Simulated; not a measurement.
# O6Ge2Se2, a composed functional: a self-consistent calculation at fixed positions

Program: an electronic-structure code (development build), plane waves with its own PAW datasets. The cell is a known structure type with other elements put in, then strained and with its atoms displaced. It was generated, and needn't be a real material.

## Input

Lengths are in Å, energies in eV and positions fractional. Keys for the starting density, mixing and convergence are left out.

```yaml
crystal:
  lattice:
    - [5.043473, 0.006142, 0.052473]
    - [0.010821, 9.052866, -0.0133]
    - [0.032175, -0.004629, 3.235027]
  atoms:
    - { symbol: O, position: [0.284268, 0.081365, 0.480504] }
    - { symbol: O, position: [0.705229, 0.917123, 0.49798] }
    - { symbol: O, position: [0.287955, 0.419482, 0.488078] }
    - { symbol: O, position: [0.718777, 0.584683, 0.49426] }
    - { symbol: Ge, position: [0.09094, 0.251356, 0.508963] }
    - { symbol: Ge, position: [0.92473, 0.745489, 0.492784] }
    - { symbol: O, position: [0.855933, 0.24933, 0.001947] }
    - { symbol: O, position: [0.134757, 0.75026, 0.00431] }
    - { symbol: Se, position: [0.508801, 0.002954, 0.990112] }
    - { symbol: Se, position: [0.492681, 0.49959, 0.996014] }
kpoints:
  mp_grid: { grid: [4, 2, 6], shift: [0.0, 0.5, 0.0] }
magnetization:
  spin_polarized: false
scf:
  occupations: { method: fermi_dirac }
  lower_state_search: "off"
hamiltonian:
  pseudopotentials: { kind: paw }
  xc:
    exchange: { pbe: { weight: 1.0, kappa: 1.061, mu: 0.1434 } }
    correlation: { pbe: { weight: 1.0, beta: 0.0658 } }
basis:
  ecutwfc: 420
```

## Result

- Free energy: -22741.3288 eV per cell, -2274.1329 eV per atom (its zero depends on the PAW datasets)
- Energy extrapolated to zero smearing: -22741.2869 eV per cell
- Valence electrons: 96
- k-points at the start of the run: 24
- Spin: not polarised

Electrons near each atom are the smooth valence density's integral over a sphere (radii in Å: O 0.95, Ge 1.40, Se 1.40). The spheres may overlap, only waves up to 11 Å⁻¹ are summed, and the values aren't ionic charges.

| Atom | Electrons |
|---|---|
| O 1 | 5.66 |
| O 2 | 5.65 |
| O 3 | 5.68 |
| O 4 | 5.67 |
| Ge 5 | 13.65 |
| Ge 6 | 13.73 |
| O 7 | 5.51 |
| O 8 | 5.56 |
| Se 9 | 14.98 |
| Se 10 | 14.95 |

Long-wave Fourier components of the smooth valence density, as its integral over the cell times exp(-iG·r), in electrons:

| h k l | d, Å | Re | Im |
|---|---|---|---|
| 0 1 0 | 9.053 | -0.43 | -0.14 |
| 1 0 0 | 5.043 | -4.72 | -0.69 |
| 0 2 0 | 4.526 | 3.63 | -1.00 |
| 1 1 0 | 4.410 | -13.6 | 2.04 |
| 1 -1 0 | 4.401 | 12.4 | 0.17 |
| 1 2 0 | 3.373 | -47.8 | 0.06 |
| 1 -2 0 | 3.364 | -48.7 | 0.93 |
| 0 0 1 | 3.235 | -6.14 | -0.23 |
| 0 1 -1 | 3.049 | -0.40 | -0.69 |
| 0 1 1 | 3.043 | 1.09 | -0.07 |
| 0 3 0 | 3.018 | 1.05 | -0.65 |
| 1 0 1 | 2.748 | -27.0 | 0.25 |
| 1 0 -1 | 2.698 | -26.3 | 1.68 |
| 0 2 -1 | 2.635 | 21.4 | -0.36 |

This state isn't known to be the ground state.
